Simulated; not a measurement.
# HoS2Lu, a composed functional: a self-consistent calculation at fixed positions

Program: an electronic-structure code (development build), plane waves with its own PAW datasets. The cell is a known structure type with other elements put in, at an estimated volume. It was generated, and needn't be a real material.

## Input

Lengths are in Å, energies in eV and positions fractional. Keys for the starting density, mixing and convergence are left out.

```yaml
crystal:
  lattice:
    - [3.81480339, 0.0, 0.0]
    - [-1.9074017, 3.30371867, 0.0]
    - [0.0, -2.20247542, 7.20195304]
  atoms:
    - { symbol: Ho, position: [0.5, 0.0, 0.5] }
    - { symbol: S, position: [0.2311, 0.4622, 0.6933] }
    - { symbol: S, position: [0.7689, 0.5378, 0.3067] }
    - { symbol: Lu, position: [0.0, 0.0, 0.0] }
kpoints:
  mp_grid: { grid: [6, 6, 3], shift: [0.0, 0.5, 0.5] }
magnetization:
  spin_polarized: false
scf:
  occupations: { method: gaussian, width: 0.2428 }
hamiltonian:
  pseudopotentials: { kind: paw }
  xc: { exchange: r2scan, correlation: pbe }
basis:
  ecutwfc: 500
```

## Result

- Free energy: -27886.8157 eV per cell, -6971.7039 eV per atom (its zero depends on the PAW datasets)
- Energy extrapolated to zero smearing: -27886.6405 eV per cell
- Valence electrons: 58
- k-points at the start of the run: 33
- Spin: not polarised

Electrons near each atom are the smooth valence density's integral over a sphere (radii in Å: Ho 1.40, S 1.32, Lu 1.40). The spheres may overlap, only waves up to 11 Å⁻¹ are summed, and the values aren't ionic charges.

| Atom | Electrons |
|---|---|
| Ho 1 | 19.15 |
| S 2 | 5.53 |
| S 3 | 5.53 |
| Lu 4 | 22.62 |

Long-wave Fourier components of the smooth valence density, as its integral over the cell times exp(-iG·r), in electrons:

| h k l | d, Å | Re | Im |
|---|---|---|---|
| 0 0 1 | 7.202 | 0.19 | 0.00 |
| 0 0 2 | 3.601 | 28.8 | 0.00 |
| 1 0 0 | 3.266 | 4.25 | 0.00 |
| 0 1 -1 | 3.266 | 4.27 | 0.00 |
| 1 -1 0 | 3.266 | 4.25 | 0.00 |
| 0 1 0 | 3.159 | 25.9 | 0.00 |
| 1 0 -1 | 3.159 | 25.9 | 0.00 |
| 1 -1 1 | 3.159 | 25.9 | 0.00 |
| 0 1 -2 | 2.818 | 33.7 | 0.00 |
| 1 0 1 | 2.818 | 33.7 | 0.00 |
| 1 -1 -1 | 2.818 | 33.7 | 0.00 |
| 0 1 1 | 2.624 | 5.80 | 0.00 |
| 1 0 -2 | 2.624 | 5.77 | 0.00 |
| 1 -1 2 | 2.624 | 5.77 | 0.00 |

This state isn't known to be the ground state.
